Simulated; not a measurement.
# Ru4Tb2Si4, r2SCAN: a self-consistent calculation at fixed positions

Program: an electronic-structure code (development build), plane waves with its own PAW datasets. The cell is strained, with displaced atoms. It was generated, and needn't be a real material.

## Input

Lengths are in Å, energies in eV and positions fractional. Keys for the starting density, mixing and convergence are left out.

```yaml
crystal:
  lattice:
    - [-2.066068, 1.8573, 4.770871]
    - [3.952679, -0.012033, -0.072597]
    - [2.042003, 6.156553, -5.034819]
  atoms:
    - { symbol: Ru, position: [0.133839, 0.274869, 0.631912] }
    - { symbol: Ru, position: [0.614632, 0.269106, 0.12463] }
    - { symbol: Ru, position: [0.374661, 0.725781, 0.882054] }
    - { symbol: Ru, position: [0.877116, 0.736792, 0.375693] }
    - { symbol: Tb, position: [0.005806, 0.023612, 0.989649] }
    - { symbol: Tb, position: [0.508131, 0.012731, 0.484333] }
    - { symbol: Si, position: [0.05973, 0.380318, 0.322884] }
    - { symbol: Si, position: [0.556122, 0.408247, 0.82007] }
    - { symbol: Si, position: [0.454491, 0.654981, 0.187161] }
    - { symbol: Si, position: [0.922079, 0.612193, 0.690386] }
kpoints:
  mp_grid: { grid: [4, 5, 3], shift: [0.5, 0.0, 0.5] }
magnetization:
  spin_polarized: false
scf:
  occupations: { method: fermi_dirac }
hamiltonian:
  pseudopotentials: { kind: paw }
  xc: r2scan
basis:
  ecutwfc: 500
```

## Result

- Free energy: -46028.8120 eV per cell, -4602.8812 eV per atom (its zero depends on the PAW datasets)
- Energy extrapolated to zero smearing: -46028.6685 eV per cell
- Valence electrons: 118
- k-points at the start of the run: 30
- Spin: not polarised

Electrons near each atom are the smooth valence density's integral over a sphere (radii in Å: Ru 1.40, Tb 1.40, Si 1.40). The spheres may overlap, only waves up to 11 Å⁻¹ are summed, and the values aren't ionic charges.

| Atom | Electrons |
|---|---|
| Ru 1 | 15.74 |
| Ru 2 | 15.84 |
| Ru 3 | 15.83 |
| Ru 4 | 15.81 |
| Tb 5 | 16.90 |
| Tb 6 | 16.90 |
| Si 7 | 4.29 |
| Si 8 | 4.57 |
| Si 9 | 4.52 |
| Si 10 | 4.15 |

Long-wave Fourier components of the smooth valence density, as its integral over the cell times exp(-iG·r), in electrons:

| h k l | d, Å | Re | Im |
|---|---|---|---|
| 0 0 1 | 7.560 | 0.95 | -0.48 |
| 1 0 0 | 4.841 | -1.20 | -0.62 |
| 1 0 -1 | 4.791 | -22.5 | -4.96 |
| 0 0 2 | 3.780 | 21.9 | 4.75 |
| 1 -1 -1 | 3.700 | 28.1 | -0.71 |
| 1 0 1 | 3.610 | 21.2 | 1.04 |
| 0 1 0 | 3.607 | 15.5 | -2.53 |
| 1 0 -2 | 3.547 | -0.40 | -0.38 |
| 1 -1 0 | 3.496 | 1.33 | 1.09 |
| 0 1 1 | 3.436 | 0.40 | -2.52 |
| 1 -1 -2 | 3.174 | -0.06 | 1.70 |
| 0 1 -1 | 3.100 | -1.06 | 0.78 |
| 1 -1 1 | 2.822 | -10.8 | 4.10 |
| 0 1 2 | 2.800 | -10.7 | 2.46 |

This state isn't known to be the ground state.
